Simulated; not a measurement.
# Rb2Br6W, a composed functional: a self-consistent calculation at fixed positions

Program: an electronic-structure code (development build), plane waves with its own PAW datasets. The cell matches entry 8104193 of the Crystallography Open Database, at 1.049 times its volume per atom.

## Input

Lengths are in Å, energies in eV and positions fractional. Keys for the starting density, mixing and convergence are left out.

```yaml
crystal:
  lattice:
    - [0.0, 5.32857966, 5.32857966]
    - [5.32857966, 0.0, 5.32857966]
    - [5.32857966, 5.32857966, 0.0]
  atoms:
    - { symbol: Rb, position: [0.25, 0.25, 0.25] }
    - { symbol: Rb, position: [0.75, 0.75, 0.75] }
    - { symbol: Br, position: [0.75979, 0.24021, 0.24021] }
    - { symbol: Br, position: [0.24021, 0.75979, 0.24021] }
    - { symbol: Br, position: [0.24021, 0.75979, 0.75979] }
    - { symbol: Br, position: [0.75979, 0.24021, 0.75979] }
    - { symbol: Br, position: [0.24021, 0.24021, 0.75979] }
    - { symbol: Br, position: [0.75979, 0.75979, 0.24021] }
    - { symbol: W, position: [0.0, 0.0, 0.0] }
kpoints:
  mp_grid: { grid: [3, 3, 3], shift: [0.0, 0.0, 0.0] }
magnetization:
  spin_polarized: false
scf:
  occupations: { method: fermi_dirac, width: 0.0117 }
  lower_state_search: "off"
hamiltonian:
  pseudopotentials: { kind: paw }
  xc: { exchange: { b88: 0.57, pbe: 0.43 }, correlation: pbe }
basis:
  ecutwfc: 420
```

## Result

- Free energy: -33703.5649 eV per cell, -3744.8405 eV per atom (its zero depends on the PAW datasets)
- Energy extrapolated to zero smearing: -33703.5611 eV per cell
- Valence electrons: 74
- k-points at the start of the run: 4
- Spin: not polarised

Electrons near each atom are the smooth valence density's integral over a sphere (radii in Å: Rb 1.40, Br 1.40, W 1.40). The spheres may overlap, only waves up to 11 Å⁻¹ are summed, and the values aren't ionic charges.

| Atom | Electrons |
|---|---|
| Rb 1 | 7.44 |
| Rb 2 | 7.44 |
| Br 3 | 6.11 |
| Br 4 | 6.11 |
| Br 5 | 6.11 |
| Br 6 | 6.11 |
| Br 7 | 6.11 |
| Br 8 | 6.11 |
| W 9 | 12.21 |

Long-wave Fourier components of the smooth valence density, as its integral over the cell times exp(-iG·r), in electrons:

| h k l | d, Å | Re | Im |
|---|---|---|---|
| 0 0 1 | 6.153 | 13.8 | 0.00 |
| 0 1 0 | 6.153 | 13.8 | 0.00 |
| 1 0 0 | 6.153 | 13.8 | 0.00 |
| 1 1 1 | 6.153 | 13.8 | 0.00 |
| 0 1 1 | 5.329 | 8.38 | 0.00 |
| 1 0 1 | 5.329 | 8.38 | 0.00 |
| 1 1 0 | 5.329 | 8.38 | 0.00 |
| 0 1 -1 | 3.768 | 11.5 | 0.00 |
| 1 0 -1 | 3.768 | 11.5 | 0.00 |
| 1 1 2 | 3.768 | 11.5 | 0.00 |
| 1 2 1 | 3.768 | 11.5 | 0.00 |
| 1 -1 0 | 3.768 | 11.5 | 0.00 |
| 2 1 1 | 3.768 | 11.5 | 0.00 |
| 0 1 2 | 3.213 | 7.37 | 0.00 |

This state isn't known to be the ground state.
